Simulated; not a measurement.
# BaTiO3, r2SCAN: a self-consistent calculation at fixed positions

Program: an electronic-structure code (development build), plane waves with its own PAW datasets. The cell matches entry 9014756 of the Crystallography Open Database, at 1.037 times its volume per atom.

## Input

Lengths are in Å, energies in eV and positions fractional. Keys for the starting density, mixing and convergence are left out.

```yaml
crystal:
  lattice:
    - [4.05264991, 0.0, 0.0]
    - [0.01046537, 4.05263978, 0.0]
    - [0.01046537, 0.01044513, 4.05261954]
  atoms:
    - { symbol: Ba, position: [0.0, 0.0, 0.0] }
    - { symbol: Ti, position: [0.486, 0.486, 0.486] }
    - { symbol: O, position: [0.5084, 0.5084, 0.0185] }
    - { symbol: O, position: [0.0185, 0.5084, 0.5084] }
    - { symbol: O, position: [0.5084, 0.0185, 0.5084] }
kpoints:
  mp_grid: { grid: [5, 5, 5], shift: [0.0, 0.0, 0.0] }
magnetization:
  spin_polarized: false
scf:
  occupations: { method: fermi_dirac }
  lower_state_search: "off"
hamiltonian:
  pseudopotentials: { kind: paw }
  xc: r2scan
basis:
  ecutwfc: 500
```

## Result

- Free energy: -10183.8116 eV per cell, -2036.7623 eV per atom (its zero depends on the PAW datasets)
- Energy extrapolated to zero smearing: -10183.8116 eV per cell
- Valence electrons: 40
- k-points at the start of the run: 19
- Spin: not polarised

Electrons near each atom are the smooth valence density's integral over a sphere (radii in Å: Ba 1.40, Ti 1.40, O 0.95). The spheres may overlap, only waves up to 11 Å⁻¹ are summed, and the values aren't ionic charges.

| Atom | Electrons |
|---|---|
| Ba 1 | 7.41 |
| Ti 2 | 11.68 |
| O 3 | 5.73 |
| O 4 | 5.73 |
| O 5 | 5.73 |

Long-wave Fourier components of the smooth valence density, as its integral over the cell times exp(-iG·r), in electrons:

| h k l | d, Å | Re | Im |
|---|---|---|---|
| 1 0 0 | 4.053 | -8.53 | -0.84 |
| 0 0 1 | 4.053 | -8.53 | -0.84 |
| 0 1 0 | 4.053 | -8.53 | -0.84 |
| 0 1 1 | 2.869 | 5.60 | 2.28 |
| 1 0 1 | 2.869 | 5.60 | 2.28 |
| 1 1 0 | 2.869 | 5.60 | 2.28 |
| 1 0 -1 | 2.862 | 5.58 | 0.00 |
| 0 1 -1 | 2.862 | 5.58 | 0.00 |
| 1 -1 0 | 2.862 | 5.58 | 0.00 |
| 1 1 1 | 2.346 | 7.19 | -4.01 |
| 1 1 -1 | 2.338 | 7.20 | -1.34 |
| 1 -1 1 | 2.338 | 7.20 | -1.34 |
| 1 -1 -1 | 2.338 | 7.20 | 1.34 |
| 2 0 0 | 2.026 | 14.9 | -0.55 |

This state isn't known to be the ground state.
